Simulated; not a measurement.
# Yb2Cl2O4H4, a composed functional +U: a self-consistent calculation at fixed positions

Program: an electronic-structure code (development build), plane waves with its own PAW datasets. The cell is strained, with displaced atoms. It was generated, and needn't be a real material.

## Input

Lengths are in Å, energies in eV and positions fractional. Keys for the starting density, mixing and convergence are left out.

```yaml
crystal:
  lattice:
    - [6.290713, -0.005938, 0.013119]
    - [-0.003392, 3.58631, -0.00062]
    - [-1.755936, 0.000561, 6.417876]
  atoms:
    - { symbol: Yb, position: [0.286604, 0.229801, 0.09644] }
    - { symbol: Yb, position: [0.711346, 0.778235, 0.880112] }
    - { symbol: Cl, position: [0.265801, 0.716382, 0.414366] }
    - { symbol: Cl, position: [0.759224, 0.240974, 0.583736] }
    - { symbol: O, position: [0.10244, 0.759685, 0.916023] }
    - { symbol: O, position: [0.899462, 0.240049, 0.086732] }
    - { symbol: H, position: [0.129219, 0.764044, 0.759635] }
    - { symbol: H, position: [0.871033, 0.241256, 0.231302] }
    - { symbol: O, position: [0.524908, 0.737108, 0.149701] }
    - { symbol: O, position: [0.452162, 0.305125, 0.846076] }
    - { symbol: H, position: [0.630091, 0.749204, 0.290675] }
    - { symbol: H, position: [0.351215, 0.259813, 0.706661] }
kpoints:
  mp_grid: { grid: [3, 5, 3], shift: [0.5, 0.0, 0.5] }
magnetization:
  spin_polarized: false
scf:
  occupations: { method: fermi_dirac }
hamiltonian:
  pseudopotentials: { kind: paw }
  xc: { exchange: { pbe: 0.87, b88: 0.13 }, correlation: pbe }
  hubbard:
    projectors: all-electron-ortho-atomic
    sites: [{ species: Yb, l: f, u: 6.54, j: 0.44 }]
basis:
  ecutwfc: 420
```

## Result

- Free energy: -32100.1547 eV per cell, -2675.0129 eV per atom (its zero depends on the PAW datasets)
- Energy extrapolated to zero smearing: -32100.0142 eV per cell
- Valence electrons: 90
- k-points at the start of the run: 23
- Spin: not polarised

Electrons near each atom are the smooth valence density's integral over a sphere (radii in Å: Yb 1.40, Cl 1.28, O 0.95, H 0.66). The spheres may overlap, only waves up to 11 Å⁻¹ are summed, and the values aren't ionic charges.

| Atom | Electrons |
|---|---|
| Yb 1 | 22.17 |
| Yb 2 | 22.06 |
| Cl 3 | 6.21 |
| Cl 4 | 6.24 |
| O 5 | 5.75 |
| O 6 | 5.79 |
| H 7 | 0.78 |
| H 8 | 0.92 |
| O 9 | 5.84 |
| O 10 | 5.86 |
| H 11 | 0.98 |
| H 12 | 1.00 |

Eigenvalues of the Hubbard occupation matrices (for one spin):

- Yb 1 4f: 0.70 0.99 1.00 1.00 1.00 1.00 1.00
- Yb 2 4f: 0.74 1.00 1.00 1.00 1.00 1.00 1.00

Long-wave Fourier components of the smooth valence density, as its integral over the cell times exp(-iG·r), in electrons:

| h k l | d, Å | Re | Im |
|---|---|---|---|
| 0 0 1 | 6.421 | 39.1 | 2.41 |
| 1 0 0 | 6.071 | -12.0 | -0.95 |
| 1 0 -1 | 5.133 | 17.6 | -2.13 |
| 1 0 1 | 3.928 | -25.8 | -2.44 |
| 0 1 0 | 3.586 | 3.35 | 0.01 |
| 0 0 2 | 3.211 | 10.3 | 0.86 |
| 1 0 -2 | 3.207 | 23.3 | -3.55 |
| 0 1 -1 | 3.131 | 18.3 | -1.59 |
| 0 1 1 | 3.131 | -10.6 | -0.97 |
| 1 -1 0 | 3.090 | 22.7 | 3.44 |
| 1 1 0 | 3.085 | -20.1 | 1.01 |
| 2 0 -1 | 3.073 | -20.6 | 2.21 |
| 2 0 0 | 3.036 | -25.9 | 1.89 |
| 1 -1 -1 | 2.942 | 22.6 | -3.41 |

This state isn't known to be the ground state.
